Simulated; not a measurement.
# Sb2Mn2Na2, r2SCAN: a self-consistent calculation at fixed positions

Program: an electronic-structure code (development build), plane waves with its own PAW datasets. The cell is a known structure type with other elements put in, at an estimated volume. It was generated, and needn't be a real material.

## Input

Lengths are in Å, energies in eV and positions fractional. Keys for the starting density, mixing and convergence are left out.

```yaml
crystal:
  lattice:
    - [4.597155, 0.0, 0.0]
    - [0.0, 4.597155, 0.0]
    - [0.0, 0.0, 7.42081]
  atoms:
    - { symbol: Sb, position: [0.25, 0.25, 0.21441] }
    - { symbol: Sb, position: [0.75, 0.75, 0.78559] }
    - { symbol: Mn, position: [0.75, 0.25, 0.0] }
    - { symbol: Mn, position: [0.25, 0.75, 0.0] }
    - { symbol: Na, position: [0.25, 0.25, 0.63048] }
    - { symbol: Na, position: [0.75, 0.75, 0.36952] }
kpoints:
  mp_grid: { grid: [4, 4, 3], shift: [0.0, 0.0, 0.0] }
magnetization:
  spin_polarized: false
scf:
  occupations: { method: fermi_dirac }
  lower_state_search: "off"
hamiltonian:
  pseudopotentials: { kind: paw }
  xc: r2scan
basis:
  ecutwfc: 500
```

## Result

- Free energy: -23780.7074 eV per cell, -3963.4512 eV per atom (its zero depends on the PAW datasets)
- Energy extrapolated to zero smearing: -23780.5561 eV per cell
- Valence electrons: 78
- k-points at the start of the run: 12
- Spin: not polarised

Electrons near each atom are the smooth valence density's integral over a sphere (radii in Å: Sb 1.40, Mn 1.40, Na 1.40). The spheres may overlap, only waves up to 11 Å⁻¹ are summed, and the values aren't ionic charges.

| Atom | Electrons |
|---|---|
| Sb 1 | 13.15 |
| Sb 2 | 13.15 |
| Mn 3 | 14.09 |
| Mn 4 | 14.09 |
| Na 5 | 8.21 |
| Na 6 | 8.21 |

Long-wave Fourier components of the smooth valence density, as its integral over the cell times exp(-iG·r), in electrons:

| h k l | d, Å | Re | Im |
|---|---|---|---|
| 0 0 1 | 7.421 | 22.7 | 0.00 |
| 0 1 1 | 3.908 | -10.3 | 0.00 |
| 0 1 -1 | 3.908 | 10.3 | 0.00 |
| 1 0 1 | 3.908 | -10.3 | 0.00 |
| 1 0 -1 | 3.908 | 10.3 | 0.00 |
| 0 0 2 | 3.710 | 3.36 | 0.00 |
| 1 1 0 | 3.251 | -11.0 | 0.00 |
| 1 -1 0 | 3.251 | 11.0 | 0.00 |
| 1 1 1 | 2.978 | 25.8 | 0.00 |
| 1 1 -1 | 2.978 | 25.8 | 0.00 |
| 1 -1 1 | 2.978 | -25.8 | 0.00 |
| 1 -1 -1 | 2.978 | -25.8 | 0.00 |
| 0 1 2 | 2.887 | -20.4 | 0.00 |
| 0 1 -2 | 2.887 | 20.4 | 0.00 |

This state isn't known to be the ground state.
